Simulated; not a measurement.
# Sb2P2O10, PBE: a self-consistent calculation at fixed positions

Program: an electronic-structure code (development build), plane waves with its own PAW datasets. The cell is strained, with displaced atoms. It was generated, and needn't be a real material.

## Input

Lengths are in Å, energies in eV and positions fractional. Keys for the starting density, mixing and convergence are left out.

```yaml
crystal:
  lattice:
    - [3.435628, 3.913937, -0.003607]
    - [3.542489, -4.004275, -0.075606]
    - [3.236444, -0.097751, -6.476824]
  atoms:
    - { symbol: Sb, position: [0.987986, 0.025591, 0.989724] }
    - { symbol: Sb, position: [0.01602, 0.9926, 0.516994] }
    - { symbol: P, position: [0.334274, 0.661463, 0.744964] }
    - { symbol: P, position: [0.650142, 0.328791, 0.259819] }
    - { symbol: O, position: [0.848275, 0.338917, 0.392065] }
    - { symbol: O, position: [0.66952, 0.122115, 0.131403] }
    - { symbol: O, position: [0.130155, 0.68587, 0.625346] }
    - { symbol: O, position: [0.354958, 0.870341, 0.852384] }
    - { symbol: O, position: [0.607262, 0.763003, 0.593331] }
    - { symbol: O, position: [0.261155, 0.362303, 0.923274] }
    - { symbol: O, position: [0.350517, 0.281592, 0.396101] }
    - { symbol: O, position: [0.724101, 0.611956, 0.103789] }
    - { symbol: O, position: [0.925438, 0.073081, 0.761646] }
    - { symbol: O, position: [0.090894, 0.912597, 0.26732] }
kpoints:
  mp_grid: { grid: [4, 4, 3], shift: [0.0, 0.0, 0.0] }
magnetization:
  spin_polarized: false
scf:
  occupations: { method: fermi_dirac }
  lower_state_search: "off"
hamiltonian:
  pseudopotentials: { kind: paw }
  xc: pbe
basis:
  ecutwfc: 420
```

## Result

- Free energy: -20150.6249 eV per cell, -1439.3303 eV per atom (its zero depends on the PAW datasets)
- Energy extrapolated to zero smearing: -20150.6248 eV per cell
- Valence electrons: 100
- k-points at the start of the run: 26
- Spin: not polarised

Electrons near each atom are the smooth valence density's integral over a sphere (radii in Å: Sb 1.40, P 1.39, O 0.95). The spheres may overlap, only waves up to 11 Å⁻¹ are summed, and the values aren't ionic charges.

| Atom | Electrons |
|---|---|
| Sb 1 | 13.99 |
| Sb 2 | 14.03 |
| P 3 | 9.82 |
| P 4 | 9.17 |
| O 5 | 5.78 |
| O 6 | 5.85 |
| O 7 | 6.02 |
| O 8 | 5.82 |
| O 9 | 6.03 |
| O 10 | 5.85 |
| O 11 | 5.97 |
| O 12 | 5.93 |
| O 13 | 5.98 |
| O 14 | 5.67 |

Long-wave Fourier components of the smooth valence density, as the integral over the cell of the density times exp(-iG·r), in electrons:

| h k l | d, Å | Re | Im |
|---|---|---|---|
| 0 0 1 | 6.439 | -1.34 | 1.78 |
| 0 1 0 | 4.921 | 23.7 | -0.83 |
| 0 1 1 | 4.888 | -11.8 | 0.29 |
| 1 0 0 | 4.847 | 21.1 | -1.05 |
| 1 0 1 | 4.740 | 9.45 | 4.69 |
| 1 -1 0 | 3.958 | 19.1 | 1.69 |
| 1 1 1 | 3.487 | -0.01 | 1.79 |
| 1 -1 -1 | 3.398 | 16.9 | 4.30 |
| 1 0 -1 | 3.355 | -13.8 | 0.29 |
| 0 1 -1 | 3.353 | 13.5 | -7.16 |
| 1 -1 1 | 3.346 | -13.7 | 4.31 |
| 0 1 2 | 3.321 | 24.0 | -4.02 |
| 1 0 2 | 3.250 | 25.6 | 1.43 |
| 0 0 2 | 3.220 | 11.4 | 0.28 |

This state isn't known to be the ground state.
